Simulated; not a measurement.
# N2Cl2H8, PBE: a self-consistent calculation at fixed positions

Program: an electronic-structure code (development build), plane waves with its own PAW datasets. The cell is a known structure type with other elements put in, then strained and with its atoms displaced. It was generated, and needn't be a real material.

## Input

Lengths are in Å, energies in eV and positions fractional. Keys for the starting density, mixing and convergence are left out.

```yaml
crystal:
  lattice:
    - [5.525761, 0.030408, 0.107965]
    - [0.030408, 5.592647, -0.08839]
    - [0.076646, -0.06275, 3.88668]
  atoms:
    - { symbol: "N", position: [0.001687, 0.007393, 0.012831] }
    - { symbol: "N", position: [0.494631, 0.49096, 0.988993] }
    - { symbol: Cl, position: [0.992621, 0.513616, 0.442064] }
    - { symbol: Cl, position: [0.499435, 0.979085, 0.518913] }
    - { symbol: H, position: [0.99221, 0.157479, 0.139104] }
    - { symbol: H, position: [0.351958, 0.500489, 0.154374] }
    - { symbol: H, position: [0.005229, 0.855796, 0.130282] }
    - { symbol: H, position: [0.655279, 0.49344, 0.161449] }
    - { symbol: H, position: [0.510097, 0.350643, 0.803682] }
    - { symbol: H, position: [0.859358, 0.004413, 0.878426] }
    - { symbol: H, position: [0.496887, 0.667604, 0.861363] }
    - { symbol: H, position: [0.157221, 0.999235, 0.87003] }
kpoints:
  mp_grid: { grid: [3, 3, 5], shift: [0.0, 0.0, 0.0] }
magnetization:
  spin_polarized: false
scf:
  occupations: { method: tetrahedron }
  lower_state_search: "off"
hamiltonian:
  pseudopotentials: { kind: paw }
  xc: pbe
total_charge: -1
basis:
  ecutwfc: 420
```

## Result

- Free energy: -3054.0531 eV per cell, -254.5044 eV per atom (its zero depends on the PAW datasets)
- Valence electrons: 33
- k-points at the start of the run: 23
- Spin: not polarised

Electrons near each atom are the smooth valence density's integral over a sphere (radii in Å: N 1.02, Cl 1.28, H 0.66). The spheres may overlap, only waves up to 11 Å⁻¹ are summed, and the values aren't ionic charges.

| Atom | Electrons |
|---|---|
| N 1 | 5.89 |
| N 2 | 5.55 |
| Cl 3 | 6.27 |
| Cl 4 | 6.26 |
| H 5 | 1.07 |
| H 6 | 1.00 |
| H 7 | 1.03 |
| H 8 | 0.78 |
| H 9 | 0.89 |
| H 10 | 1.07 |
| H 11 | 0.79 |
| H 12 | 0.98 |

Long-wave Fourier components of the smooth valence density, as its integral over the cell times exp(-iG·r), in electrons:

| h k l | d, Å | Re | Im |
|---|---|---|---|
| 0 1 0 | 5.590 | -0.02 | 0.77 |
| 1 0 0 | 5.522 | -0.07 | 0.08 |
| 1 1 0 | 3.952 | 1.64 | -0.48 |
| 1 -1 0 | 3.905 | 1.42 | 0.03 |
| 0 0 1 | 3.883 | 1.96 | -1.20 |
| 0 1 -1 | 3.238 | 0.08 | -3.11 |
| 1 0 1 | 3.237 | 0.70 | -3.53 |
| 0 1 1 | 3.142 | 0.18 | 0.99 |
| 1 0 -1 | 3.119 | 0.40 | 2.79 |
| 1 -1 1 | 2.826 | 14.0 | 0.88 |
| 0 2 0 | 2.795 | 14.1 | 0.43 |
| 1 1 1 | 2.777 | 14.0 | 0.93 |
| 1 1 -1 | 2.762 | 13.9 | -0.41 |
| 2 0 0 | 2.761 | 14.1 | 0.48 |

This state isn't known to be the ground state.
